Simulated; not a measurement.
# H2Sn2Ga2Ca2, a composed functional: a self-consistent calculation at fixed positions

Program: an electronic-structure code (development build), plane waves with its own PAW datasets. The cell is a known structure type with other elements put in, at an estimated volume, with no exact symmetry. It was generated, and needn't be a real material.

## Input

Lengths are in Å, energies in eV and positions fractional. Keys for the starting density, mixing and convergence are left out.

```yaml
crystal:
  lattice:
    - [2.18366215, 3.85634382, -4.97547732]
    - [-2.18558392, 3.81914128, -0.02928751]
    - [2.31764011, 3.85707119, 5.03516468]
  atoms:
    - { symbol: H, position: [0.348829, 0.676281, 0.313871] }
    - { symbol: H, position: [0.853167, 0.675154, 0.817763] }
    - { symbol: Sn, position: [0.447251, 0.32834, 0.896769] }
    - { symbol: Sn, position: [0.948392, 0.336946, 0.393112] }
    - { symbol: Ga, position: [0.025486, 0.659192, 0.639298] }
    - { symbol: Ga, position: [0.53007, 0.662342, 0.153309] }
    - { symbol: Ca, position: [0.001563, 0.996327, 0.000786] }
    - { symbol: Ca, position: [0.502133, 0.999942, 0.510635] }
kpoints:
  mp_grid: { grid: [3, 5, 3], shift: [0.0, 0.0, 0.5] }
magnetization:
  spin_polarized: false
scf:
  occupations: { method: fermi_dirac }
  lower_state_search: "off"
hamiltonian:
  pseudopotentials: { kind: paw }
  xc:
    exchange: { pbe: { weight: 1.0, kappa: 1.024, mu: 0.2094 } }
    correlation: { pbe: { weight: 1.0, beta: 0.0841 } }
basis:
  ecutwfc: 420
```

## Result

- Free energy: -23241.0967 eV per cell, -2905.1371 eV per atom (its zero depends on the PAW datasets)
- Energy extrapolated to zero smearing: -23241.0926 eV per cell
- Valence electrons: 76
- k-points at the start of the run: 23
- Spin: not polarised

Electrons near each atom are the smooth valence density's integral over a sphere (radii in Å: H 0.66, Sn 1.40, Ga 1.40, Ca 1.40). The spheres may overlap, only waves up to 11 Å⁻¹ are summed, and the values aren't ionic charges.

| Atom | Electrons |
|---|---|
| H 1 | 0.65 |
| H 2 | 0.64 |
| Sn 3 | 12.32 |
| Sn 4 | 12.36 |
| Ga 5 | 12.13 |
| Ga 6 | 12.14 |
| Ca 7 | 8.35 |
| Ca 8 | 8.35 |

Long-wave Fourier components of the smooth valence density, as its integral over the cell times exp(-iG·r), in electrons:

| h k l | d, Å | Re | Im |
|---|---|---|---|
| 0 0 1 | 6.191 | -0.60 | -0.33 |
| 1 0 0 | 6.053 | 0.10 | 0.27 |
| 1 0 -1 | 5.004 | -20.6 | -7.81 |
| 1 1 0 | 4.048 | -1.08 | 0.13 |
| 0 1 1 | 4.008 | 1.37 | 0.25 |
| 1 0 1 | 3.868 | -7.87 | 2.41 |
| 1 1 1 | 3.837 | -6.97 | -1.78 |
| 0 1 0 | 3.812 | -8.13 | 1.81 |
| 0 0 2 | 3.095 | 9.61 | -1.24 |
| 1 0 -2 | 3.090 | 1.05 | -0.80 |
| 1 1 -1 | 3.067 | 41.2 | 7.82 |
| 2 1 0 | 3.045 | 8.57 | 0.39 |
| 0 1 2 | 3.045 | 40.0 | -8.13 |
| 2 0 -1 | 3.038 | -0.14 | 0.21 |

This state isn't known to be the ground state.
